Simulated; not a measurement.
# YSb2Ba2, a composed functional: a self-consistent calculation at fixed positions

Program: an electronic-structure code (development build), plane waves with its own PAW datasets. The cell is a known structure type with other elements put in, then strained and with its atoms displaced. It was generated, and needn't be a real material.

## Input

Lengths are in Å, energies in eV and positions fractional. Keys for the starting density, mixing and convergence are left out.

```yaml
crystal:
  lattice:
    - [5.074229, -0.001874, -0.003095]
    - [-2.538737, 4.395228, 0.000215]
    - [-0.004931, -0.002452, 8.087787]
  atoms:
    - { symbol: "Y", position: [0.961163, 0.986956, 0.976132] }
    - { symbol: Sb, position: [0.355806, 0.691306, 0.269408] }
    - { symbol: Sb, position: [0.666021, 0.36008, 0.752715] }
    - { symbol: Ba, position: [0.318724, 0.664834, 0.651282] }
    - { symbol: Ba, position: [0.715756, 0.292627, 0.346235] }
kpoints:
  mp_grid: { grid: [4, 4, 3], shift: [0.0, 0.0, 0.0] }
magnetization:
  spin_polarized: false
scf:
  occupations: { method: fermi_dirac }
  lower_state_search: "off"
hamiltonian:
  pseudopotentials: { kind: paw }
  xc: { exchange: r2scan, correlation: pbe }
basis:
  ecutwfc: 500
```

## Result

- Free energy: -28786.0483 eV per cell, -5757.2097 eV per atom (its zero depends on the PAW datasets)
- Energy extrapolated to zero smearing: -28785.9788 eV per cell
- Valence electrons: 61
- k-points at the start of the run: 26
- Spin: not polarised

Electrons near each atom are the smooth valence density's integral over a sphere (radii in Å: Y 1.40, Sb 1.40, Ba 1.40). The spheres may overlap, only waves up to 11 Å⁻¹ are summed, and the values aren't ionic charges.

| Atom | Electrons |
|---|---|
| Y 1 | 8.61 |
| Sb 2 | 13.40 |
| Sb 3 | 13.34 |
| Ba 4 | 7.55 |
| Ba 5 | 7.58 |

Long-wave Fourier components of the smooth valence density, as its integral over the cell times exp(-iG·r), in electrons:

| h k l | d, Å | Re | Im |
|---|---|---|---|
| 0 0 1 | 8.088 | -1.60 | 1.44 |
| 1 -1 0 | 4.396 | -11.1 | 2.33 |
| 0 1 0 | 4.394 | -8.79 | 1.93 |
| 1 0 0 | 4.393 | -9.58 | 3.02 |
| 0 0 2 | 4.044 | -19.1 | 5.07 |
| 1 -1 -1 | 3.863 | -2.78 | -5.35 |
| 1 0 -1 | 3.862 | 19.1 | 1.31 |
| 0 1 -1 | 3.862 | -1.73 | 2.41 |
| 1 -1 1 | 3.861 | 25.1 | 2.81 |
| 0 1 1 | 3.860 | 19.8 | -3.64 |
| 1 0 1 | 3.858 | -1.50 | 3.95 |
| 1 0 -2 | 2.977 | 20.0 | -0.56 |
| 1 -1 -2 | 2.977 | 11.5 | 2.03 |
| 0 1 -2 | 2.977 | 10.5 | -1.87 |

This state isn't known to be the ground state.
